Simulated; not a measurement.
# F6Cs2Cu, revPBE: a self-consistent calculation at fixed positions

Program: an electronic-structure code (development build), plane waves with its own PAW datasets. The cell is strained, with displaced atoms. It was generated, and needn't be a real material.

## Input

Lengths are in Å, energies in eV and positions fractional. Keys for the starting density, mixing and convergence are left out.

```yaml
crystal:
  lattice:
    - [-3.174262, 3.167334, 4.466701]
    - [3.15096, -3.15676, 4.44273]
    - [3.175811, 3.158309, -4.459218]
  atoms:
    - { symbol: F, position: [0.204995, 0.197087, 0.997938] }
    - { symbol: F, position: [0.80738, 0.801992, 0.004714] }
    - { symbol: F, position: [0.192847, 0.185816, 0.387356] }
    - { symbol: F, position: [0.199566, 0.802479, 0.002717] }
    - { symbol: F, position: [0.803296, 0.800237, 0.600066] }
    - { symbol: F, position: [0.806194, 0.195276, 0.997349] }
    - { symbol: Cs, position: [0.744204, 0.252498, 0.499449] }
    - { symbol: Cs, position: [0.251616, 0.750021, 0.501017] }
    - { symbol: Cu, position: [0.001626, 0.999288, 0.995902] }
kpoints:
  mp_grid: { grid: [4, 4, 4], shift: [0.5, 0.5, 0.0] }
magnetization:
  spin_polarized: false
scf:
  occupations: { method: gaussian, width: 0.0388 }
  lower_state_search: "off"
hamiltonian:
  pseudopotentials: { kind: paw }
  xc: revpbe
basis:
  ecutwfc: 420
```

## Result

- Free energy: -22843.8034 eV per cell, -2538.2004 eV per atom (its zero depends on the PAW datasets)
- Energy extrapolated to zero smearing: -22843.7958 eV per cell
- Valence electrons: 79
- k-points at the start of the run: 32
- Spin: not polarised

Electrons near each atom are the smooth valence density's integral over a sphere (radii in Å: F 0.96, Cs 1.40, Cu 1.40). The spheres may overlap, only waves up to 11 Å⁻¹ are summed, and the values aren't ionic charges.

| Atom | Electrons |
|---|---|
| F 1 | 6.70 |
| F 2 | 6.69 |
| F 3 | 6.70 |
| F 4 | 6.70 |
| F 5 | 6.70 |
| F 6 | 6.71 |
| Cs 7 | 6.69 |
| Cs 8 | 6.68 |
| Cu 9 | 21.35 |

Long-wave Fourier components of the smooth valence density, as its integral over the cell times exp(-iG·r), in electrons:

| h k l | d, Å | Re | Im |
|---|---|---|---|
| 1 0 -1 | 5.171 | 29.5 | -0.92 |
| 1 0 0 | 5.164 | 29.3 | -0.36 |
| 0 1 -1 | 5.152 | 28.9 | -0.27 |
| 0 1 0 | 5.146 | 29.8 | 0.33 |
| 0 0 1 | 4.474 | 21.0 | -0.07 |
| 1 -1 0 | 4.472 | 21.1 | -1.14 |
| 1 1 -1 | 4.455 | 20.7 | -0.23 |
| 2 0 -1 | 3.165 | 14.5 | 0.29 |
| 1 -1 -1 | 3.163 | 15.0 | 0.03 |
| 1 -1 1 | 3.163 | 14.5 | -0.12 |
| 1 1 -2 | 3.160 | 14.0 | -0.50 |
| 1 1 0 | 3.154 | 14.8 | -0.33 |
| 0 2 -1 | 3.148 | 14.3 | -0.05 |
| 2 -1 -1 | 2.701 | 10.7 | -0.73 |

This state isn't known to be the ground state.
